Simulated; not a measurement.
# Ni2P2B, PBE: a self-consistent calculation at fixed positions

Program: an electronic-structure code (development build), plane waves with its own PAW datasets. The cell is a known structure type with other elements put in, at an estimated volume. It was generated, and needn't be a real material.

## Input

Lengths are in Å, energies in eV and positions fractional. Keys for the starting density, mixing and convergence are left out.

```yaml
crystal:
  lattice:
    - [0.0, 3.46538, 0.0]
    - [3.46538, 0.0, 0.0]
    - [1.73269, 1.73269, -4.219551]
  atoms:
    - { symbol: Ni, position: [0.75, 0.25, 0.5] }
    - { symbol: Ni, position: [0.25, 0.75, 0.5] }
    - { symbol: P, position: [0.375, 0.375, 0.25] }
    - { symbol: P, position: [0.625, 0.625, 0.75] }
    - { symbol: B, position: [0.0, 0.0, 0.0] }
kpoints:
  mp_grid: { grid: [6, 6, 4], shift: [0.5, 0.5, 0.0] }
magnetization:
  spin_polarized: false
scf:
  occupations: { method: fermi_dirac }
  lower_state_search: "off"
hamiltonian:
  pseudopotentials: { kind: paw }
  xc: pbe
basis:
  ecutwfc: 420
```

## Result

- Free energy: -13342.3141 eV per cell, -2668.4628 eV per atom (its zero depends on the PAW datasets)
- Energy extrapolated to zero smearing: -13342.2787 eV per cell
- Valence electrons: 49
- k-points at the start of the run: 45
- Spin: not polarised

Electrons near each atom are the smooth valence density's integral over a sphere (radii in Å: Ni 1.38, P 1.39, B 1.15). The spheres may overlap, only waves up to 11 Å⁻¹ are summed, and the values aren't ionic charges.

| Atom | Electrons |
|---|---|
| Ni 1 | 19.30 |
| Ni 2 | 19.30 |
| P 3 | 6.25 |
| P 4 | 6.25 |
| B 5 | 2.24 |

Long-wave Fourier components of the smooth valence density, as its integral over the cell times exp(-iG·r), in electrons:

| h k l | d, Å | Re | Im |
|---|---|---|---|
| 0 0 1 | 4.220 | -29.0 | 0.00 |
| 0 1 0 | 3.206 | -1.46 | 0.00 |
| 0 1 1 | 3.206 | -1.46 | 0.00 |
| 1 0 0 | 3.206 | -1.46 | 0.00 |
| 1 0 1 | 3.206 | -1.46 | 0.00 |
| 1 1 1 | 2.450 | -21.5 | 0.00 |
| 1 -1 0 | 2.450 | -21.5 | 0.00 |
| 0 1 2 | 2.184 | 1.49 | 0.00 |
| 0 1 -1 | 2.184 | 1.49 | 0.00 |
| 1 0 2 | 2.184 | 1.49 | 0.00 |
| 1 0 -1 | 2.184 | 1.49 | 0.00 |
| 1 1 0 | 2.119 | 22.4 | 0.00 |
| 1 1 2 | 2.119 | 22.4 | 0.00 |
| 1 -1 1 | 2.119 | 22.4 | 0.00 |

This state isn't known to be the ground state.
